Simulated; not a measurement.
# Ag4H4Cs2, a composed functional: a self-consistent calculation at fixed positions

Program: an electronic-structure code (development build), plane waves with its own PAW datasets. The cell is a known structure type with other elements put in, at an estimated volume. It was generated, and needn't be a real material.

## Input

Lengths are in Å, energies in eV and positions fractional. Keys for the starting density, mixing and convergence are left out.

```yaml
crystal:
  lattice:
    - [2.906681, 4.475522, 3.3598]
    - [6.24673, 0.0, 0.0]
    - [-2.906681, 4.475522, -3.3598]
  atoms:
    - { symbol: Ag, position: [0.0, 0.5, 0.5] }
    - { symbol: Ag, position: [0.0, 0.0, 0.5] }
    - { symbol: H, position: [0.641, 0.865, 0.749] }
    - { symbol: H, position: [0.249, 0.635, 0.141] }
    - { symbol: H, position: [0.359, 0.135, 0.251] }
    - { symbol: H, position: [0.751, 0.365, 0.859] }
    - { symbol: Cs, position: [0.375, 0.75, 0.875] }
    - { symbol: Cs, position: [0.625, 0.25, 0.125] }
    - { symbol: Ag, position: [0.5, 0.0, 0.5] }
    - { symbol: Ag, position: [0.0, 0.5, 0.0] }
kpoints:
  mp_grid: { grid: [2, 3, 2], shift: [0, 0, 0] }
magnetization:
  spin_polarized: false
scf:
  occupations: { method: fermi_dirac }
hamiltonian:
  pseudopotentials: { kind: paw }
  xc:
    exchange: pbe
    correlation: pbe
    exx: { coeff: 0.326, omega: 0.121 }
basis:
  ecutwfc: 420
```

## Result

The hybrid ran on the mesh above. Its free energy and density were then corrected to a 4×4×4 mesh, by adding the change that a PBE run showed between the two meshes.

- Free energy: -41792.4387 eV per cell, -4179.2439 eV per atom (its zero depends on the PAW datasets)
- Valence electrons: 98
- k-points at the start of the run: 6
- Spin: not polarised

Electrons near each atom are the smooth valence density's integral over a sphere (radii in Å: Ag 1.40, H 0.66, Cs 1.40). The spheres may overlap, only waves up to 11 Å⁻¹ are summed, and the values aren't ionic charges.

| Atom | Electrons |
|---|---|
| Ag 1 | 17.91 |
| Ag 2 | 17.91 |
| H 3 | 0.61 |
| H 4 | 0.61 |
| H 5 | 0.61 |
| H 6 | 0.61 |
| Cs 7 | 6.78 |
| Cs 8 | 6.78 |
| Ag 9 | 17.94 |
| Ag 10 | 17.94 |

Long-wave Fourier components of the smooth valence density, as its integral over the cell times exp(-iG·r), in electrons:

| h k l | d, Å | Re | Im |
|---|---|---|---|
| 0 0 1 | 5.374 | -23.2 | 0.00 |
| 1 0 0 | 5.374 | 23.2 | 0.00 |
| 0 1 -1 | 5.115 | -24.8 | 0.00 |
| 1 1 0 | 5.115 | -24.8 | 0.00 |
| 1 0 1 | 4.476 | -2.77 | 0.00 |
| 1 0 -1 | 3.360 | -4.81 | 0.00 |
| 1 1 1 | 3.249 | 8.55 | 0.00 |
| 1 -1 1 | 3.249 | -8.55 | 0.00 |
| 0 1 -2 | 3.148 | 4.71 | 0.00 |
| 2 1 0 | 3.148 | -4.71 | 0.00 |
| 1 2 -1 | 3.117 | 4.25 | 0.00 |
| 0 1 1 | 2.879 | -29.3 | 0.00 |
| 1 -1 0 | 2.879 | -29.3 | 0.00 |
| 0 2 -1 | 2.759 | -25.0 | 0.00 |

This state isn't known to be the ground state.
